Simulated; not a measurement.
# Co2V6, PBE +U with spin-orbit coupling: a self-consistent calculation at fixed positions

Program: an electronic-structure code (development build), plane waves with its own PAW datasets. The cell is a known structure type with other elements put in, at an estimated volume. It was generated, and needn't be a real material.

## Input

Lengths are in Å, energies in eV and positions fractional. Keys for the starting density, mixing and convergence are left out.

```yaml
crystal:
  lattice:
    - [4.670536, 0.0, 0.0]
    - [0.0, 4.670536, 0.0]
    - [0.0, 0.0, 4.670536]
  atoms:
    - { symbol: Co, position: [0.0, 0.0, 0.0], spin: 3, spin_axis: [1.0, 0.0, 0.0] }
    - { symbol: Co, position: [0.5, 0.5, 0.5], spin: 3, spin_axis: [-0.5, 0.86602, 0.0] }
    - { symbol: V, position: [0.25, 0.0, 0.5], spin: 2, spin_axis: [-0.49999, -0.86603, 0.0] }
    - { symbol: V, position: [0.5, 0.75, 0.0], spin: 2, spin_axis: [1.0, 1.0e-05, 0.0] }
    - { symbol: V, position: [0.75, 0.0, 0.5], spin: 2, spin_axis: [-0.50002, 0.86602, 0.0] }
    - { symbol: V, position: [0.5, 0.25, 0.0], spin: 2, spin_axis: [-0.49998, -0.86604, 0.0] }
    - { symbol: V, position: [0.0, 0.5, 0.75], spin: 2, spin_axis: [1.0, 3.0e-05, 0.0] }
    - { symbol: V, position: [0.0, 0.5, 0.25], spin: 2, spin_axis: [-0.50003, 0.86601, 0.0] }
kpoints:
  mp_grid: { grid: [4, 4, 4], shift: [0.0, 0.0, 0.0] }
magnetization:
  noncollinear: true
  spin_orbit: true
scf:
  occupations: { method: fermi_dirac }
hamiltonian:
  pseudopotentials: { kind: paw_fr }
  xc: pbe
  hubbard:
    projectors: all-electron-ortho-atomic
    sites:
      - { species: Co, l: d, u_eff: 6.98 }
      - { species: V, l: d, u_eff: 1.77 }
basis:
  ecutwfc: 420
```

## Result

- Free energy: -27708.4679 eV per cell, -3463.5585 eV per atom (its zero depends on the PAW datasets)
- Energy extrapolated to zero smearing: -27708.3679 eV per cell
- Valence electrons: 112
- k-points at the start of the run: 64
- Spin: spinor wavefunctions
- Total spin moment of the cell: about (0.7, 0.7, 0.0) μB

Electrons near each atom are the smooth valence density's integral over a sphere (radii in Å: Co 1.39, V 1.40). The spheres may overlap, only waves up to 11 Å⁻¹ are summed, and the values aren't ionic charges. The spin moments are the program's own, under a smooth weight round each atom that overlaps its neighbours', so an atom can show some of a neighbour's spin and they needn't add up to the total.

| Atom | Electrons | Spin moment (x, y, z), μB |
|---|---|---|
| Co 1 | 17.01 | 1.17, 1.23, -0.01 |
| Co 2 | 17.01 | 1.17, 1.24, -0.01 |
| V 3 | 12.60 | 0.11, -1.10, -0.41 |
| V 4 | 12.60 | 0.75, -0.67, -0.48 |
| V 5 | 12.60 | -0.70, 0.72, 0.48 |
| V 6 | 12.60 | -1.10, 0.06, 0.41 |
| V 7 | 12.60 | 0.51, -1.00, -0.01 |
| V 8 | 12.60 | -1.03, 0.46, 0.02 |

Eigenvalues of the Hubbard occupation matrices (spin and orbital together):

- Co 1 3d: 0.08 0.08 0.91 0.91 0.93 0.95 0.95 0.95 0.97 0.97
- Co 2 3d: 0.08 0.08 0.91 0.91 0.93 0.95 0.95 0.95 0.97 0.97
- V 3 3d: 0.13 0.20 0.29 0.30 0.30 0.47 0.50 0.55 0.58 0.73
- V 4 3d: 0.15 0.21 0.29 0.30 0.30 0.49 0.50 0.52 0.59 0.71
- V 5 3d: 0.15 0.21 0.29 0.30 0.30 0.49 0.50 0.52 0.59 0.71
- V 6 3d: 0.13 0.20 0.29 0.30 0.30 0.47 0.50 0.55 0.58 0.73
- V 7 3d: 0.14 0.20 0.30 0.30 0.31 0.47 0.50 0.55 0.57 0.72
- V 8 3d: 0.14 0.21 0.30 0.30 0.31 0.47 0.50 0.55 0.57 0.72

Long-wave Fourier components of the smooth valence density, as its integral over the cell times exp(-iG·r), in electrons:

| h k l | d, Å | Re | Im |
|---|---|---|---|
| 0 1 1 | 3.303 | 8.50 | 0.01 |
| 0 1 -1 | 3.303 | 8.48 | 0.00 |
| 1 0 1 | 3.303 | 8.48 | 0.00 |
| 1 0 -1 | 3.303 | 8.50 | -0.01 |
| 1 1 0 | 3.303 | 8.48 | 0.00 |
| 1 -1 0 | 3.303 | 8.50 | 0.01 |
| 0 0 2 | 2.335 | 35.3 | 0.00 |
| 0 2 0 | 2.335 | 35.3 | 0.00 |
| 2 0 0 | 2.335 | 35.3 | 0.00 |
| 0 1 2 | 2.089 | 23.8 | -0.01 |
| 0 1 -2 | 2.089 | 23.8 | -0.02 |
| 0 2 1 | 2.089 | -23.9 | -0.02 |
| 0 2 -1 | 2.089 | -23.8 | 0.00 |
| 1 0 2 | 2.089 | -23.8 | -0.02 |

This state isn't known to be the ground state.
